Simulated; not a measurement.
# ReO6YSr2, a composed functional: a self-consistent calculation at fixed positions

Program: an electronic-structure code (development build), plane waves with its own PAW datasets. The cell is strained, with displaced atoms. It was generated, and needn't be a real material.

## Input

Lengths are in Å, energies in eV and positions fractional. Keys for the starting density, mixing and convergence are left out.

```yaml
crystal:
  lattice:
    - [-0.204027, 4.311102, 4.06577]
    - [4.120128, -0.089895, 3.951638]
    - [4.164164, 4.241006, -0.13393]
  atoms:
    - { symbol: Re, position: [0.996402, 0.003104, 0.002649] }
    - { symbol: O, position: [0.752947, 0.275005, 0.2431] }
    - { symbol: O, position: [0.25162, 0.750739, 0.250981] }
    - { symbol: O, position: [0.270908, 0.75053, 0.73708] }
    - { symbol: O, position: [0.765179, 0.230288, 0.760072] }
    - { symbol: O, position: [0.257027, 0.234719, 0.752965] }
    - { symbol: O, position: [0.742313, 0.740945, 0.255856] }
    - { symbol: "Y", position: [0.501488, 0.508456, 0.498882] }
    - { symbol: Sr, position: [0.247056, 0.250275, 0.246249] }
    - { symbol: Sr, position: [0.743141, 0.755126, 0.752962] }
kpoints:
  mp_grid: { grid: [2, 2, 2], shift: [0, 0, 0] }
magnetization:
  spin_polarized: false
scf:
  occupations: { method: fermi_dirac, width: 0.0124 }
hamiltonian:
  pseudopotentials: { kind: paw }
  xc:
    exchange: pbe
    correlation: pbe
    exx: { coeff: 0.187, omega: 0.255 }
basis:
  ecutwfc: 420
```

## Result

The hybrid ran on the mesh above. Its free energy and density were then corrected to a 4×4×4 mesh, by adding the change that a PBE run showed between the two meshes.

- Free energy: -25222.6302 eV per cell, -2522.2630 eV per atom (its zero depends on the PAW datasets)
- Valence electrons: 82
- k-points at the start of the run: 8
- Spin: not polarised

Electrons near each atom are the smooth valence density's integral over a sphere (radii in Å: Re 1.40, O 0.95, Y 1.40, Sr 1.40). The spheres may overlap, only waves up to 11 Å⁻¹ are summed, and the values aren't ionic charges.

| Atom | Electrons |
|---|---|
| Re 1 | 13.45 |
| O 2 | 5.66 |
| O 3 | 5.66 |
| O 4 | 5.68 |
| O 5 | 5.66 |
| O 6 | 5.71 |
| O 7 | 5.75 |
| Y 8 | 9.78 |
| Sr 9 | 7.92 |
| Sr 10 | 7.92 |

Long-wave Fourier components of the smooth valence density, as its integral over the cell times exp(-iG·r), in electrons:

| h k l | d, Å | Re | Im |
|---|---|---|---|
| 1 0 0 | 5.010 | 2.64 | 0.32 |
| 0 0 1 | 4.907 | 3.76 | -0.29 |
| 0 1 0 | 4.825 | 3.73 | 0.37 |
| 1 1 1 | 4.695 | 2.51 | 0.28 |
| 1 0 1 | 4.319 | 15.9 | 0.13 |
| 0 1 1 | 4.236 | 15.7 | 0.44 |
| 1 1 0 | 4.070 | 15.5 | -2.97 |
| 1 -1 0 | 3.083 | 14.0 | 1.37 |
| 1 0 -1 | 3.027 | 13.8 | 1.32 |
| 0 1 -1 | 2.971 | 13.3 | -3.60 |
| 1 1 2 | 2.969 | 13.2 | 0.72 |
| 2 1 1 | 2.953 | 13.1 | -1.09 |
| 1 2 1 | 2.851 | 12.6 | -0.13 |
| 2 0 1 | 2.623 | -0.06 | 0.48 |

This state isn't known to be the ground state.
